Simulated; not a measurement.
# TeS2La2, PBEsol: a self-consistent calculation at fixed positions

Program: an electronic-structure code (development build), plane waves with its own PAW datasets. The cell is a known structure type with other elements put in, at an estimated volume. It was generated, and needn't be a real material.

## Input

Lengths are in Å, energies in eV and positions fractional. Keys for the starting density, mixing and convergence are left out.

```yaml
crystal:
  lattice:
    - [0.0, 4.489711, 0.0]
    - [4.489711, 0.0, 0.0]
    - [2.244855, 2.244855, -7.130224]
  atoms:
    - { symbol: Te, position: [0.0, 0.0, 0.0] }
    - { symbol: S, position: [0.25, 0.75, 0.5] }
    - { symbol: S, position: [0.75, 0.25, 0.5] }
    - { symbol: La, position: [0.34175, 0.34175, 0.3165] }
    - { symbol: La, position: [0.65825, 0.65825, 0.6835] }
kpoints:
  mp_grid: { grid: [4, 4, 3], shift: [0.0, 0.0, 0.5] }
magnetization:
  spin_polarized: false
scf:
  occupations: { method: cold, width: 0.0558 }
  lower_state_search: "off"
hamiltonian:
  pseudopotentials: { kind: paw }
  xc: pbesol
basis:
  ecutwfc: 420
```

## Result

- Free energy: -21001.9043 eV per cell, -4200.3809 eV per atom (its zero depends on the PAW datasets)
- Energy extrapolated to zero smearing: -21001.9043 eV per cell
- Valence electrons: 50
- k-points at the start of the run: 17
- Spin: not polarised

Electrons near each atom are the smooth valence density's integral over a sphere (radii in Å: Te 1.40, S 1.32, La 1.40). The spheres may overlap, only waves up to 11 Å⁻¹ are summed, and the values aren't ionic charges.

| Atom | Electrons |
|---|---|
| Te 1 | 14.05 |
| S 2 | 5.68 |
| S 3 | 5.68 |
| La 4 | 8.39 |
| La 5 | 8.39 |

Long-wave Fourier components of the smooth valence density, as its integral over the cell times exp(-iG·r), in electrons:

| h k l | d, Å | Re | Im |
|---|---|---|---|
| 0 0 1 | 7.130 | -3.28 | 0.00 |
| 0 1 0 | 4.282 | 5.28 | 0.00 |
| 0 1 1 | 4.282 | 5.28 | 0.00 |
| 1 0 0 | 4.282 | 5.28 | 0.00 |
| 1 0 1 | 4.282 | 5.28 | 0.00 |
| 0 0 2 | 3.565 | 10.8 | 0.00 |
| 0 1 -1 | 3.264 | 19.2 | 0.00 |
| 1 0 -1 | 3.264 | 19.2 | 0.00 |
| 0 1 2 | 3.264 | 19.2 | 0.00 |
| 1 0 2 | 3.264 | 19.2 | 0.00 |
| 1 1 1 | 3.175 | 12.7 | 0.00 |
| 1 -1 0 | 3.175 | 12.7 | 0.00 |
| 1 1 0 | 2.900 | 11.0 | 0.00 |
| 1 1 2 | 2.900 | 11.0 | 0.00 |

This state isn't known to be the ground state.
